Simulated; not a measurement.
# Sc3Cu3, PBE: a self-consistent calculation at fixed positions

Program: an electronic-structure code (development build), plane waves with its own PAW datasets. The cell is a slab in vacuum. It was generated, and needn't be a real material.

## Input

Lengths are in Å, energies in eV and positions fractional. Keys for the starting density, mixing and convergence are left out.

```yaml
crystal:
  lattice:
    - [3.178187, 0.0, 0.0]
    - [0.030084, 3.149777, 0.0]
    - [0.0, 0.0, 17.167694]
  atoms:
    - { symbol: Sc, position: [0.476861, 0.502389, 0.140992] }
    - { symbol: Sc, position: [0.543913, 0.450224, 0.31805] }
    - { symbol: Sc, position: [0.588769, 0.472006, 0.510315] }
    - { symbol: Cu, position: [0.023734, 0.96697, 0.045848] }
    - { symbol: Cu, position: [0.021141, 0.020993, 0.234991] }
    - { symbol: Cu, position: [0.992552, 0.036921, 0.416953] }
kpoints:
  mp_grid: { grid: [6, 6, 1], shift: [0.5, 0.0, 0.0] }
magnetization:
  spin_polarized: false
scf:
  occupations: { method: fermi_dirac }
  lower_state_search: "off"
hamiltonian:
  pseudopotentials: { kind: paw }
  xc: pbe
basis:
  ecutwfc: 420
```

## Result

- Free energy: -26282.1383 eV per cell, -4380.3564 eV per atom (its zero depends on the PAW datasets)
- Energy extrapolated to zero smearing: -26282.0369 eV per cell
- Valence electrons: 90
- k-points at the start of the run: 18
- Spin: not polarised

Electrons near each atom are the smooth valence density's integral over a sphere (radii in Å: Sc 1.40, Cu 1.40). The spheres may overlap, only waves up to 11 Å⁻¹ are summed, and the values aren't ionic charges.

| Atom | Electrons |
|---|---|
| Sc 1 | 9.64 |
| Sc 2 | 9.75 |
| Sc 3 | 9.53 |
| Cu 4 | 18.30 |
| Cu 5 | 18.82 |
| Cu 6 | 18.72 |

Long-wave Fourier components of the smooth valence density, as its integral over the cell times exp(-iG·r), in electrons:

| h k l | d, Å | Re | Im |
|---|---|---|---|
| 0 0 1 | 17.168 | -4.88 | -50.9 |
| 0 0 2 | 8.584 | 7.91 | -1.09 |
| 0 0 3 | 5.723 | -1.98 | -14.0 |
| 0 0 4 | 4.292 | 13.2 | -1.43 |
| 0 0 5 | 3.433 | 7.52 | -24.2 |
| 1 0 0 | 3.178 | 26.1 | 0.80 |
| 0 1 0 | 3.150 | 24.6 | -5.42 |
| 1 0 1 | 3.125 | 4.97 | -23.5 |
| 1 0 -1 | 3.125 | 8.02 | 8.17 |
| 0 1 1 | 3.098 | 2.93 | -7.88 |
| 0 1 -1 | 3.098 | 11.9 | 23.3 |
| 1 0 2 | 2.980 | 1.17 | 6.83 |
| 1 0 -2 | 2.980 | 9.12 | -1.31 |
| 0 1 2 | 2.957 | 9.55 | 6.89 |

This state isn't known to be the ground state.
